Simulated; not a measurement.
# Ga4P3S9, PBE: a self-consistent calculation at fixed positions

Program: an electronic-structure code (development build), plane waves with its own PAW datasets. The cell is a crystal's, with a point defect. It was generated, and needn't be a real material.

## Input

Lengths are in Å, energies in eV and positions fractional. Keys for the starting density, mixing and convergence are left out.

```yaml
crystal:
  lattice:
    - [0.19969, 6.672172, 0.193146]
    - [6.703615, 0.19969, -0.149464]
    - [3.592501, 3.253919, -6.191228]
  atoms:
    - { symbol: Ga, position: [0.877774, 0.370872, 0.010152] }
    - { symbol: Ga, position: [0.377803, 0.128715, 0.990502] }
    - { symbol: Ga, position: [0.122699, 0.621016, 0.001966] }
    - { symbol: Ga, position: [0.633138, 0.878776, 0.000399] }
    - { symbol: P, position: [0.247349, 0.259519, 0.507322] }
    - { symbol: P, position: [0.748426, 0.759693, 0.4906] }
    - { symbol: S, position: [0.011627, 0.993733, 0.003332] }
    - { symbol: S, position: [0.492663, 0.491791, 0.005467] }
    - { symbol: P, position: [0.809651, 0.310835, 0.715979] }
    - { symbol: S, position: [0.313634, 0.467746, 0.718187] }
    - { symbol: S, position: [0.475245, 0.970676, 0.718643] }
    - { symbol: S, position: [0.97176, 0.807889, 0.721707] }
    - { symbol: S, position: [0.693041, 0.519244, 0.283656] }
    - { symbol: S, position: [0.195367, 0.688389, 0.276034] }
    - { symbol: S, position: [0.038569, 0.18642, 0.280041] }
    - { symbol: S, position: [0.532141, 0.036866, 0.274919] }
kpoints:
  mp_grid: { grid: [3, 3, 3], shift: [0.5, 0.5, 0.0] }
magnetization:
  spin_polarized: false
scf:
  occupations: { method: methfessel_paxton, width: 0.1816 }
  lower_state_search: "off"
hamiltonian:
  pseudopotentials: { kind: paw }
  xc: pbe
basis:
  ecutwfc: 420
```

## Result

- Free energy: -25509.9915 eV per cell, -1594.3745 eV per atom (its zero depends on the PAW datasets)
- Energy extrapolated to zero smearing: -25509.9915 eV per cell
- Valence electrons: 121
- k-points at the start of the run: 14
- Spin: not polarised

Electrons near each atom are the smooth valence density's integral over a sphere (radii in Å: Ga 1.40, P 1.39, S 1.32). The spheres may overlap, only waves up to 11 Å⁻¹ are summed, and the values aren't ionic charges.

| Atom | Electrons |
|---|---|
| Ga 1 | 12.06 |
| Ga 2 | 12.14 |
| Ga 3 | 12.06 |
| Ga 4 | 12.06 |
| P 5 | 3.85 |
| P 6 | 3.83 |
| S 7 | 5.21 |
| S 8 | 5.16 |
| P 9 | 4.10 |
| S 10 | 5.16 |
| S 11 | 5.14 |
| S 12 | 5.18 |
| S 13 | 5.17 |
| S 14 | 5.14 |
| S 15 | 5.19 |
| S 16 | 5.16 |

Long-wave Fourier components of the smooth valence density, as its integral over the cell times exp(-iG·r), in electrons:

| h k l | d, Å | Re | Im |
|---|---|---|---|
| 0 0 1 | 6.200 | 41.5 | -1.62 |
| 1 0 0 | 6.016 | -0.06 | -1.08 |
| 0 1 1 | 6.008 | -0.72 | 0.73 |
| 0 1 0 | 5.773 | 0.32 | -0.42 |
| 1 0 1 | 5.721 | 2.51 | -1.42 |
| 1 1 1 | 4.870 | -16.5 | -0.47 |
| 1 -1 0 | 4.578 | -13.5 | 0.17 |
| 1 1 0 | 3.848 | -17.7 | 2.59 |
| 1 -1 -1 | 3.821 | -17.2 | -1.82 |
| 1 1 2 | 3.812 | -16.9 | -0.51 |
| 1 0 -1 | 3.610 | -1.11 | 1.39 |
| 0 1 2 | 3.594 | -0.30 | 0.39 |
| 1 -1 1 | 3.559 | -15.7 | 1.53 |
| 0 1 -1 | 3.444 | 1.07 | -1.95 |

This state isn't known to be the ground state.
